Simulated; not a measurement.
# W2O6B2, r2SCAN: a self-consistent calculation at fixed positions

Program: an electronic-structure code (development build), plane waves with its own PAW datasets. The cell is a known structure type with other elements put in, at an estimated volume. It was generated, and needn't be a real material.

## Input

Lengths are in Å, energies in eV and positions fractional. Keys for the starting density, mixing and convergence are left out.

```yaml
crystal:
  lattice:
    - [2.347377, 4.065772, 0.0]
    - [-2.347377, 4.065772, 0.0]
    - [0.0, -2.710515, 4.869619]
  atoms:
    - { symbol: W, position: [0.0, 0.0, 0.0] }
    - { symbol: W, position: [0.5, 0.5, 0.5] }
    - { symbol: O, position: [0.95, 0.25, 0.75] }
    - { symbol: O, position: [0.55, 0.95, 0.75] }
    - { symbol: O, position: [0.25, 0.55, 0.75] }
    - { symbol: O, position: [0.05, 0.75, 0.25] }
    - { symbol: O, position: [0.45, 0.05, 0.25] }
    - { symbol: O, position: [0.75, 0.45, 0.25] }
    - { symbol: B, position: [0.25, 0.25, 0.75] }
    - { symbol: B, position: [0.75, 0.75, 0.25] }
kpoints:
  mp_grid: { grid: [5, 5, 4], shift: [0.0, 0.0, 0.5] }
magnetization:
  spin_polarized: false
scf:
  occupations: { method: fermi_dirac, width: 0.0101 }
  lower_state_search: "off"
hamiltonian:
  pseudopotentials: { kind: paw }
  xc: r2scan
basis:
  ecutwfc: 500
```

## Result

- Free energy: -24519.8386 eV per cell, -2451.9839 eV per atom (its zero depends on the PAW datasets)
- Energy extrapolated to zero smearing: -24519.8372 eV per cell
- Valence electrons: 70
- k-points at the start of the run: 30
- Spin: not polarised

Electrons near each atom are the smooth valence density's integral over a sphere (radii in Å: W 1.40, O 0.95, B 1.15). The spheres may overlap, only waves up to 11 Å⁻¹ are summed, and the values aren't ionic charges.

| Atom | Electrons |
|---|---|
| W 1 | 12.92 |
| W 2 | 12.92 |
| O 3 | 5.97 |
| O 4 | 5.97 |
| O 5 | 5.97 |
| O 6 | 5.97 |
| O 7 | 5.97 |
| O 8 | 5.97 |
| B 9 | 4.93 |
| B 10 | 4.93 |

Long-wave Fourier components of the smooth valence density, as its integral over the cell times exp(-iG·r), in electrons:

| h k l | d, Å | Re | Im |
|---|---|---|---|
| 1 1 0 | 3.553 | 10.6 | 0.00 |
| 0 1 -1 | 3.553 | 10.6 | 0.00 |
| 1 0 -1 | 3.553 | 10.6 | 0.00 |
| 0 1 1 | 2.717 | 18.3 | 0.00 |
| 1 1 -2 | 2.717 | 18.3 | 0.00 |
| 1 0 1 | 2.717 | 18.3 | 0.00 |
| 0 0 2 | 2.435 | -13.1 | 0.00 |
| 1 2 -1 | 2.347 | 1.39 | 0.00 |
| 1 -1 0 | 2.347 | 1.38 | 0.00 |
| 2 1 -1 | 2.347 | 1.39 | 0.00 |
| 1 2 0 | 2.115 | -16.3 | 0.00 |
| 1 2 -2 | 2.115 | 16.3 | 0.00 |
| 1 -1 1 | 2.115 | -16.3 | 0.00 |
| 1 -1 -1 | 2.115 | 16.3 | 0.00 |

This state isn't known to be the ground state.
